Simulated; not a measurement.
# YBaFe2O5, r2SCAN: a self-consistent calculation at fixed positions

Program: an electronic-structure code (development build), plane waves with its own PAW datasets. The cell is a slab in vacuum. It was generated, and needn't be a real material.

## Input

Lengths are in Å, energies in eV and positions fractional. Keys for the starting density, mixing and convergence are left out.

```yaml
crystal:
  lattice:
    - [3.95028, 0.0, 0.0]
    - [-0.022404, 3.969532, 0.0]
    - [0.0, 0.0, 19.28612]
  atoms:
    - { symbol: "Y", position: [0.978509, 0.029591, 0.247771] }
    - { symbol: Ba, position: [0.015746, 0.008355, 0.047087] }
    - { symbol: Fe, position: [0.489411, 0.459497, 0.159471], spin: 4.0 }
    - { symbol: Fe, position: [0.491944, 0.496898, 0.347781], spin: 4.0 }
    - { symbol: O, position: [0.524834, 0.51746, 0.05103] }
    - { symbol: O, position: [0.495516, 0.989394, 0.179417] }
    - { symbol: O, position: [0.490183, 0.990526, 0.322982] }
    - { symbol: O, position: [0.003923, 0.471688, 0.178936] }
    - { symbol: O, position: [0.979993, 0.477126, 0.326664] }
kpoints:
  mp_grid: { grid: [5, 5, 1], shift: [0.0, 0.0, 0.0] }
magnetization:
  spin_polarized: true
scf:
  occupations: { method: methfessel_paxton, width: 0.0107 }
hamiltonian:
  pseudopotentials: { kind: paw }
  xc: r2scan
basis:
  ecutwfc: 500
```

## Result

- Free energy: -21646.1160 eV per cell, -2405.1240 eV per atom (its zero depends on the PAW datasets)
- Energy extrapolated to zero smearing: -21646.1160 eV per cell
- Valence electrons: 83
- k-points at the start of the run: 13
- Spin: collinear
- Total spin moment of the cell: about 8.7 μB

Electrons near each atom are the smooth valence density's integral over a sphere (radii in Å: Y 1.40, Ba 1.40, Fe 1.40, O 0.95). The spheres may overlap, only waves up to 11 Å⁻¹ are summed, and the values aren't ionic charges. The spin moments are the program's own, from other spheres that don't overlap.

| Atom | Electrons | Spin moment, μB |
|---|---|---|
| Y 1 | 8.89 | 0.00 |
| Ba 2 | 7.34 | 0.00 |
| Fe 3 | 15.72 | 3.61 |
| Fe 4 | 15.36 | 3.44 |
| O 5 | 5.60 | 0.13 |
| O 6 | 5.75 | 0.23 |
| O 7 | 5.68 | 0.15 |
| O 8 | 5.76 | 0.22 |
| O 9 | 5.69 | 0.15 |

Long-wave Fourier components of the smooth valence density, as the integral over the cell of the density times exp(-iG·r), in electrons:

| h k l | d, Å | Re | Im |
|---|---|---|---|
| 0 0 1 | 19.286 | 14.1 | -63.2 |
| 0 0 2 | 9.643 | -23.9 | -7.87 |
| 0 0 3 | 6.429 | 7.61 | -3.20 |
| 0 0 4 | 4.822 | -13.2 | -8.85 |
| 0 1 0 | 3.970 | -18.4 | -5.43 |
| 1 0 0 | 3.950 | -18.8 | -0.17 |
| 0 1 1 | 3.888 | -4.36 | 12.6 |
| 0 1 -1 | 3.888 | 5.51 | -15.3 |
| 1 0 1 | 3.870 | 0.01 | 14.4 |
| 1 0 -1 | 3.870 | 0.34 | -14.5 |
| 0 0 5 | 3.857 | 4.49 | 21.2 |
| 0 1 2 | 3.671 | -0.22 | 2.79 |
| 0 1 -2 | 3.671 | 4.84 | 4.03 |
| 1 0 2 | 3.655 | 2.53 | -0.09 |

This state isn't known to be the ground state.
